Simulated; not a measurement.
# Zn6Ta10, PBE: a self-consistent calculation at fixed positions

Program: an electronic-structure code (development build), plane waves with its own PAW datasets. The cell is a known structure type with other elements put in, at an estimated volume. It was generated, and needn't be a real material.

## Input

Lengths are in Å, energies in eV and positions fractional. Keys for the starting density, mixing and convergence are left out.

```yaml
crystal:
  lattice:
    - [3.78164, 6.54999, 0.0]
    - [-3.78164, 6.54999, 0.0]
    - [0.0, 0.0, 5.241212]
  atoms:
    - { symbol: Zn, position: [0.6, 0.4, 0.25] }
    - { symbol: Zn, position: [0.6, 0.0, 0.75] }
    - { symbol: Zn, position: [0.0, 0.6, 0.25] }
    - { symbol: Zn, position: [0.4, 0.6, 0.75] }
    - { symbol: Zn, position: [0.4, 0.0, 0.25] }
    - { symbol: Zn, position: [0.0, 0.4, 0.75] }
    - { symbol: Ta, position: [0.3333, 0.3334, 0.0] }
    - { symbol: Ta, position: [0.6666, 0.6667, 0.5] }
    - { symbol: Ta, position: [0.6667, 0.6666, 0.0] }
    - { symbol: Ta, position: [0.3334, 0.3333, 0.5] }
    - { symbol: Ta, position: [0.23, 0.77, 0.25] }
    - { symbol: Ta, position: [0.23, 0.0, 0.75] }
    - { symbol: Ta, position: [0.0, 0.23, 0.25] }
    - { symbol: Ta, position: [0.77, 0.23, 0.75] }
    - { symbol: Ta, position: [0.77, 0.0, 0.25] }
    - { symbol: Ta, position: [0.0, 0.77, 0.75] }
kpoints:
  mp_grid: { grid: [3, 3, 4], shift: [0.0, 0.0, 0.0] }
magnetization:
  spin_polarized: false
scf:
  occupations: { method: fermi_dirac }
  lower_state_search: "off"
hamiltonian:
  pseudopotentials: { kind: paw }
  xc: pbe
basis:
  ecutwfc: 420
```

## Result

- Free energy: -119235.1161 eV per cell, -7452.1948 eV per atom (its zero depends on the PAW datasets)
- Energy extrapolated to zero smearing: -119234.9772 eV per cell
- Valence electrons: 202
- k-points at the start of the run: 14
- Spin: not polarised

Electrons near each atom are the smooth valence density's integral over a sphere (radii in Å: Zn 1.40, Ta 1.40). The spheres may overlap, only waves up to 11 Å⁻¹ are summed, and the values aren't ionic charges.

| Atom | Electrons |
|---|---|
| Zn 1 | 11.92 |
| Zn 2 | 11.92 |
| Zn 3 | 11.92 |
| Zn 4 | 11.92 |
| Zn 5 | 11.92 |
| Zn 6 | 11.92 |
| Ta 7 | 11.47 |
| Ta 8 | 11.47 |
| Ta 9 | 11.47 |
| Ta 10 | 11.47 |
| Ta 11 | 11.11 |
| Ta 12 | 11.11 |
| Ta 13 | 11.11 |
| Ta 14 | 11.11 |
| Ta 15 | 11.11 |
| Ta 16 | 11.11 |

Long-wave Fourier components of the smooth valence density, as its integral over the cell times exp(-iG·r), in electrons:

| h k l | d, Å | Re | Im |
|---|---|---|---|
| 0 1 0 | 6.550 | -8.08 | 0.00 |
| 1 0 0 | 6.550 | -8.08 | 0.00 |
| 1 1 0 | 6.550 | -8.07 | 0.00 |
| 1 -1 0 | 3.782 | -3.42 | 0.00 |
| 1 2 0 | 3.782 | -3.42 | 0.00 |
| 2 1 0 | 3.782 | -3.42 | 0.00 |
| 0 2 0 | 3.275 | 0.46 | 0.00 |
| 2 0 0 | 3.275 | 0.46 | 0.00 |
| 2 2 0 | 3.275 | 0.44 | 0.00 |
| 1 -1 1 | 3.067 | -13.2 | 0.00 |
| 1 -1 -1 | 3.067 | 13.2 | 0.00 |
| 1 2 1 | 3.067 | -13.2 | 0.00 |
| 1 2 -1 | 3.067 | 13.2 | 0.00 |
| 2 1 1 | 3.067 | 13.2 | 0.00 |

This state isn't known to be the ground state.
